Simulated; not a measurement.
# Cs2SbAgCl6, PBE: a self-consistent calculation at fixed positions

Program: an electronic-structure code (development build), plane waves with its own PAW datasets. The cell is a slab in vacuum. It was generated, and needn't be a real material.

## Input

Lengths are in Å, energies in eV and positions fractional. Keys for the starting density, mixing and convergence are left out.

```yaml
crystal:
  lattice:
    - [7.474303, 0.0, 0.0]
    - [3.82608, -6.238052, 0.0]
    - [0.0, 0.0, 22.55202715]
  atoms:
    - { symbol: Cs, position: [0.518394, 0.580421, 0.58986433] }
    - { symbol: Cs, position: [0.863262, 0.881283, 0.46383812] }
    - { symbol: Sb, position: [0.177667, 0.258553, 0.52207785] }
    - { symbol: Ag, position: [0.547775, 0.545102, 0.39616531] }
    - { symbol: Cl, position: [0.508486, 0.122753, 0.59122645] }
    - { symbol: Cl, position: [0.000817, 0.591895, 0.6038347] }
    - { symbol: Cl, position: [0.868397, 0.38212, 0.46526082] }
    - { symbol: Cl, position: [0.351138, 0.886564, 0.45174012] }
    - { symbol: Cl, position: [0.3893, 0.407338, 0.45707371] }
    - { symbol: Cl, position: [0.980955, 0.105925, 0.58720878] }
kpoints:
  mp_grid: { grid: [3, 3, 1], shift: [0.5, 0.0, 0.0] }
magnetization:
  spin_polarized: false
scf:
  occupations: { method: fermi_dirac }
hamiltonian:
  pseudopotentials: { kind: paw }
  xc: pbe
basis:
  ecutwfc: 420
efield:
  axis: 3
  dipole_correction: true
```

## Result

- Free energy: -31904.2798 eV per cell, -3190.4280 eV per atom (its zero depends on the PAW datasets)
- Energy extrapolated to zero smearing: -31904.2792 eV per cell
- Valence electrons: 94
- k-points at the start of the run: 5
- Spin: not polarised

Electrons near each atom are the smooth valence density's integral over a sphere (radii in Å: Cs 1.40, Sb 1.40, Ag 1.40, Cl 1.28). The spheres may overlap, only waves up to 11 Å⁻¹ are summed, and the values aren't ionic charges.

| Atom | Electrons |
|---|---|
| Cs 1 | 6.68 |
| Cs 2 | 6.68 |
| Sb 3 | 12.84 |
| Ag 4 | 18.00 |
| Cl 5 | 6.18 |
| Cl 6 | 6.13 |
| Cl 7 | 6.31 |
| Cl 8 | 6.22 |
| Cl 9 | 6.27 |
| Cl 10 | 6.16 |

Long-wave Fourier components of the smooth valence density, as its integral over the cell times exp(-iG·r), in electrons:

| h k l | d, Å | Re | Im |
|---|---|---|---|
| 0 0 1 | 22.552 | -82.9 | -0.37 |
| 0 0 2 | 11.276 | 54.3 | 1.42 |
| 0 0 3 | 7.517 | -19.9 | -3.21 |
| 1 1 0 | 6.452 | 5.82 | -13.2 |
| 1 0 0 | 6.371 | -11.1 | -4.01 |
| 0 1 0 | 6.238 | -18.7 | -8.38 |
| 1 1 1 | 6.203 | -8.91 | 0.94 |
| 1 1 -1 | 6.203 | 2.81 | 22.0 |
| 1 0 1 | 6.131 | 11.0 | 16.1 |
| 1 0 -1 | 6.131 | 4.58 | -6.12 |
| 0 1 1 | 6.012 | 20.3 | 17.5 |
| 0 1 -1 | 6.012 | 9.26 | 0.86 |
| 0 0 4 | 5.638 | -7.87 | 5.09 |
| 1 1 2 | 5.600 | 4.77 | 9.82 |

This state isn't known to be the ground state.
